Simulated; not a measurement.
# Eu8As6, PBE: a self-consistent calculation at fixed positions

Program: an electronic-structure code (development build), plane waves with its own PAW datasets. The cell is strained, with displaced atoms. It was generated, and needn't be a real material.

## Input

Lengths are in Å, energies in eV and positions fractional. Keys for the starting density, mixing and convergence are left out.

```yaml
crystal:
  lattice:
    - [-4.369104, 4.326666, 4.36651]
    - [4.403262, -4.712447, 4.786449]
    - [4.525407, 4.86875, -4.752291]
  atoms:
    - { symbol: Eu, position: [0.131352, 0.127189, 0.126067] }
    - { symbol: Eu, position: [0.89935, 0.544065, 0.986912] }
    - { symbol: Eu, position: [0.528383, 0.020656, 0.379586] }
    - { symbol: Eu, position: [0.966865, 0.882098, 0.511052] }
    - { symbol: Eu, position: [0.386979, 0.50197, 0.014681] }
    - { symbol: Eu, position: [0.59673, 0.597326, 0.605479] }
    - { symbol: Eu, position: [0.008474, 0.326353, 0.432102] }
    - { symbol: Eu, position: [0.487792, 0.985836, 0.833625] }
    - { symbol: As, position: [0.240693, 0.639992, 0.363037] }
    - { symbol: As, position: [0.321449, 0.244413, 0.624159] }
    - { symbol: As, position: [0.73793, 0.8731, 0.121241] }
    - { symbol: As, position: [0.123894, 0.767108, 0.909505] }
    - { symbol: As, position: [0.590809, 0.342344, 0.206828] }
    - { symbol: As, position: [0.913736, 0.146716, 0.776355] }
kpoints:
  mp_grid: { grid: [3, 3, 3], shift: [0.0, 0.0, 0.5] }
magnetization:
  spin_polarized: false
scf:
  occupations: { method: fermi_dirac }
  lower_state_search: "off"
hamiltonian:
  pseudopotentials: { kind: paw }
  xc: pbe
basis:
  ecutwfc: 420
```

## Result

- Free energy: -99231.3357 eV per cell, -7087.9525 eV per atom (its zero depends on the PAW datasets)
- Energy extrapolated to zero smearing: -99228.0694 eV per cell
- Valence electrons: 226
- k-points at the start of the run: 14
- Spin: not polarised

Electrons near each atom are the smooth valence density's integral over a sphere (radii in Å: Eu 1.40, As 1.40). The spheres may overlap, only waves up to 11 Å⁻¹ are summed, and the values aren't ionic charges.

| Atom | Electrons |
|---|---|
| Eu 1 | 14.88 |
| Eu 2 | 14.89 |
| Eu 3 | 14.73 |
| Eu 4 | 14.85 |
| Eu 5 | 14.81 |
| Eu 6 | 14.76 |
| Eu 7 | 14.83 |
| Eu 8 | 14.74 |
| As 9 | 14.12 |
| As 10 | 14.19 |
| As 11 | 14.17 |
| As 12 | 14.26 |
| As 13 | 14.14 |
| As 14 | 14.20 |

Long-wave Fourier components of the smooth valence density, as its integral over the cell times exp(-iG·r), in electrons:

| h k l | d, Å | Re | Im |
|---|---|---|---|
| 0 1 -1 | 6.759 | -2.36 | 2.48 |
| 0 0 1 | 6.509 | 5.45 | -6.58 |
| 0 1 0 | 6.413 | 6.20 | -3.73 |
| 1 0 -1 | 6.351 | 1.84 | -0.78 |
| 1 -1 0 | 6.285 | 11.7 | 5.79 |
| 1 0 0 | 6.212 | 2.38 | -7.08 |
| 1 -1 1 | 4.583 | -0.27 | -5.34 |
| 1 1 -1 | 4.564 | -9.10 | 4.74 |
| 1 -1 -1 | 4.462 | -8.33 | -14.5 |
| 0 1 -2 | 3.873 | -6.50 | 18.0 |
| 1 1 -2 | 3.833 | 1.09 | 5.95 |
| 0 2 -1 | 3.812 | 0.45 | 0.31 |
| 1 -2 1 | 3.790 | -1.36 | -10.7 |
| 1 0 -2 | 3.756 | 7.87 | -21.4 |

This state isn't known to be the ground state.
